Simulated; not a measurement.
# Ge2Ir2Er, PBE: a self-consistent calculation at fixed positions

Program: an electronic-structure code (development build), plane waves with its own PAW datasets. The cell is a known structure type with other elements put in, then strained and with its atoms displaced. It was generated, and needn't be a real material.

## Input

Lengths are in Å, energies in eV and positions fractional. Keys for the starting density, mixing and convergence are left out.

```yaml
crystal:
  lattice:
    - [0.000686, 4.143116, 0.004764]
    - [4.151226, 0.000686, 0.003981]
    - [2.071176, 2.066181, -4.976678]
  atoms:
    - { symbol: Ge, position: [0.384227, 0.374685, 0.251603] }
    - { symbol: Ge, position: [0.639553, 0.635286, 0.750589] }
    - { symbol: Ir, position: [0.754949, 0.252395, 0.503269] }
    - { symbol: Ir, position: [0.249275, 0.746621, 0.505769] }
    - { symbol: Er, position: [0.019879, 0.022418, 0.984372] }
kpoints:
  mp_grid: { grid: [5, 5, 4], shift: [0.0, 0.0, 0.0] }
magnetization:
  spin_polarized: false
scf:
  occupations: { method: fermi_dirac }
  lower_state_search: "off"
hamiltonian:
  pseudopotentials: { kind: paw }
  xc: pbe
basis:
  ecutwfc: 420
```

## Result

- Free energy: -44550.0014 eV per cell, -8910.0003 eV per atom (its zero depends on the PAW datasets)
- Energy extrapolated to zero smearing: -44549.7172 eV per cell
- Valence electrons: 84
- k-points at the start of the run: 51
- Spin: not polarised

Electrons near each atom are the smooth valence density's integral over a sphere (radii in Å: Ge 1.40, Ir 1.40, Er 1.40). The spheres may overlap, only waves up to 11 Å⁻¹ are summed, and the values aren't ionic charges.

| Atom | Electrons |
|---|---|
| Ge 1 | 13.62 |
| Ge 2 | 13.71 |
| Ir 3 | 16.29 |
| Ir 4 | 16.29 |
| Er 5 | 20.06 |

Long-wave Fourier components of the smooth valence density, as its integral over the cell times exp(-iG·r), in electrons:

| h k l | d, Å | Re | Im |
|---|---|---|---|
| 0 0 1 | 4.981 | -9.44 | 2.61 |
| 0 1 0 | 3.834 | 1.15 | -1.88 |
| 0 1 1 | 3.829 | 1.02 | -0.12 |
| 1 0 0 | 3.829 | 1.84 | -0.95 |
| 1 0 1 | 3.822 | 0.82 | 0.84 |
| 1 1 1 | 2.933 | 13.6 | -3.81 |
| 1 -1 0 | 2.932 | 13.9 | -0.28 |
| 0 1 -1 | 2.595 | 26.1 | -3.42 |
| 1 0 -1 | 2.594 | 25.1 | -3.77 |
| 0 1 2 | 2.591 | 25.2 | 0.18 |
| 1 0 2 | 2.588 | 25.4 | -0.16 |
| 1 1 0 | 2.531 | 27.9 | -3.43 |
| 1 -1 -1 | 2.527 | 29.4 | -0.86 |
| 1 -1 1 | 2.526 | 28.8 | 0.75 |

This state isn't known to be the ground state.
